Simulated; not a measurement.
# Co4As2, a composed functional: a self-consistent calculation at fixed positions

Program: an electronic-structure code (development build), plane waves with its own PAW datasets. The cell is a known structure type with other elements put in, at an estimated volume. It was generated, and needn't be a real material.

## Input

Lengths are in Å, energies in eV and positions fractional. Keys for the starting density, mixing and convergence are left out.

```yaml
crystal:
  lattice:
    - [3.333303, 0.0, 0.0]
    - [0.0, 5.116342, 0.0]
    - [0.0, 0.0, 5.029123]
  atoms:
    - { symbol: Co, position: [0.0, 0.347, 0.258] }
    - { symbol: Co, position: [0.5, 0.153, 0.758] }
    - { symbol: Co, position: [0.0, 0.653, 0.742] }
    - { symbol: Co, position: [0.5, 0.847, 0.242] }
    - { symbol: As, position: [0.0, 0.0, 0.0] }
    - { symbol: As, position: [0.5, 0.5, 0.5] }
kpoints:
  mp_grid: { grid: [3, 2, 2], shift: [0, 0, 0] }
magnetization:
  spin_polarized: false
scf:
  occupations: { method: fermi_dirac, width: 0.0225 }
hamiltonian:
  pseudopotentials: { kind: paw }
  xc:
    exchange: pbe
    correlation: pbe
    exx: { coeff: 0.147, omega: 0.285 }
basis:
  ecutwfc: 420
```

## Result

The hybrid ran on the mesh above. Its free energy and density were then corrected to a 5×4×4 mesh, by adding the change that a PBE run showed between the two meshes.

- Free energy: -30209.0307 eV per cell, -5034.8384 eV per atom (its zero depends on the PAW datasets)
- Valence electrons: 98
- k-points at the start of the run: 8
- Spin: not polarised

Electrons near each atom are the smooth valence density's integral over a sphere (radii in Å: Co 1.39, As 1.40). The spheres may overlap, only waves up to 11 Å⁻¹ are summed, and the values aren't ionic charges.

| Atom | Electrons |
|---|---|
| Co 1 | 16.99 |
| Co 2 | 16.99 |
| Co 3 | 16.99 |
| Co 4 | 16.99 |
| As 5 | 15.05 |
| As 6 | 15.05 |

Long-wave Fourier components of the smooth valence density, as its integral over the cell times exp(-iG·r), in electrons:

| h k l | d, Å | Re | Im |
|---|---|---|---|
| 0 1 1 | 3.587 | 23.8 | 0.00 |
| 0 1 -1 | 3.587 | 23.8 | 0.00 |
| 1 1 0 | 2.793 | -8.68 | 0.00 |
| 1 -1 0 | 2.793 | -8.68 | 0.00 |
| 1 0 1 | 2.778 | 16.5 | 0.00 |
| 1 0 -1 | 2.778 | 16.5 | 0.00 |
| 0 2 0 | 2.558 | 2.00 | 0.00 |
| 0 0 2 | 2.515 | -27.7 | 0.00 |
| 1 1 1 | 2.442 | -36.7 | 0.00 |
| 1 1 -1 | 2.442 | 36.7 | 0.00 |
| 1 -1 1 | 2.442 | 36.7 | 0.00 |
| 1 -1 -1 | 2.442 | -36.7 | 0.00 |
| 0 2 1 | 2.280 | 39.9 | 0.00 |
| 0 2 -1 | 2.280 | -39.9 | 0.00 |

This state isn't known to be the ground state.
